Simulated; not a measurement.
# TbCo3, a composed functional: a self-consistent calculation at fixed positions

Program: an electronic-structure code (development build), plane waves with its own PAW datasets. The cell is a known structure type with other elements put in, at an estimated volume. It was generated, and needn't be a real material.

## Input

Lengths are in Å, energies in eV and positions fractional. Keys for the starting density, mixing and convergence are left out.

```yaml
crystal:
  lattice:
    - [3.91638097, 0.0, 0.0]
    - [0.0, 3.91638097, 0.0]
    - [0.0, 0.0, 3.91638097]
  atoms:
    - { symbol: Tb, position: [0.0, 0.0, 0.0], spin: 6.0 }
    - { symbol: Co, position: [0.0, 0.5, 0.5], spin: 3.0 }
    - { symbol: Co, position: [0.5, 0.0, 0.5], spin: 3.0 }
    - { symbol: Co, position: [0.5, 0.5, 0.0], spin: 3.0 }
kpoints:
  mp_grid: { grid: [5, 5, 5], shift: [0, 0, 0] }
magnetization:
  spin_polarized: true
scf:
  occupations: { method: gaussian, width: 0.0136 }
hamiltonian:
  pseudopotentials: { kind: paw }
  xc:
    exchange: pbe
    correlation: pbe
    exx: { coeff: 0.474, omega: 0.162 }
basis:
  ecutwfc: 420
```

## Result

- Free energy: -25317.3407 eV per cell, -6329.3352 eV per atom (its zero depends on the PAW datasets)
- Energy extrapolated to zero smearing: -25317.3406 eV per cell
- Valence electrons: 70
- k-points at the start of the run: 10
- Spin: collinear
- Total spin moment of the cell: about 2.0 μB

Electrons near each atom are the smooth valence density's integral over a sphere (radii in Å: Tb 1.40, Co 1.39). The spheres may overlap, only waves up to 11 Å⁻¹ are summed, and the values aren't ionic charges. The spin moments are the program's own, from other spheres that don't overlap.

| Atom | Electrons | Spin moment, μB |
|---|---|---|
| Tb 1 | 16.96 | 6.36 |
| Co 2 | 16.54 | -1.75 |
| Co 3 | 16.55 | -1.76 |
| Co 4 | 16.54 | -1.75 |

Long-wave Fourier components of the smooth valence density, as its integral over the cell times exp(-iG·r), in electrons:

| h k l | d, Å | Re | Im |
|---|---|---|---|
| 0 0 1 | 3.916 | -0.39 | 0.00 |
| 0 1 0 | 3.916 | -0.39 | 0.00 |
| 1 0 0 | 3.916 | -0.39 | 0.00 |
| 0 1 1 | 2.769 | -1.37 | 0.00 |
| 0 1 -1 | 2.769 | -1.37 | 0.00 |
| 1 0 1 | 2.769 | -1.37 | 0.00 |
| 1 0 -1 | 2.769 | -1.37 | 0.00 |
| 1 1 0 | 2.769 | -1.37 | 0.00 |
| 1 -1 0 | 2.769 | -1.37 | 0.00 |
| 1 1 1 | 2.261 | 40.5 | 0.00 |
| 1 1 -1 | 2.261 | 40.5 | 0.00 |
| 1 -1 1 | 2.261 | 40.5 | 0.00 |
| 1 -1 -1 | 2.261 | 40.5 | 0.00 |
| 0 0 2 | 1.958 | 35.7 | 0.00 |

This state isn't known to be the ground state. An open f shell has many self-consistent states, and a run often ends in a higher one.
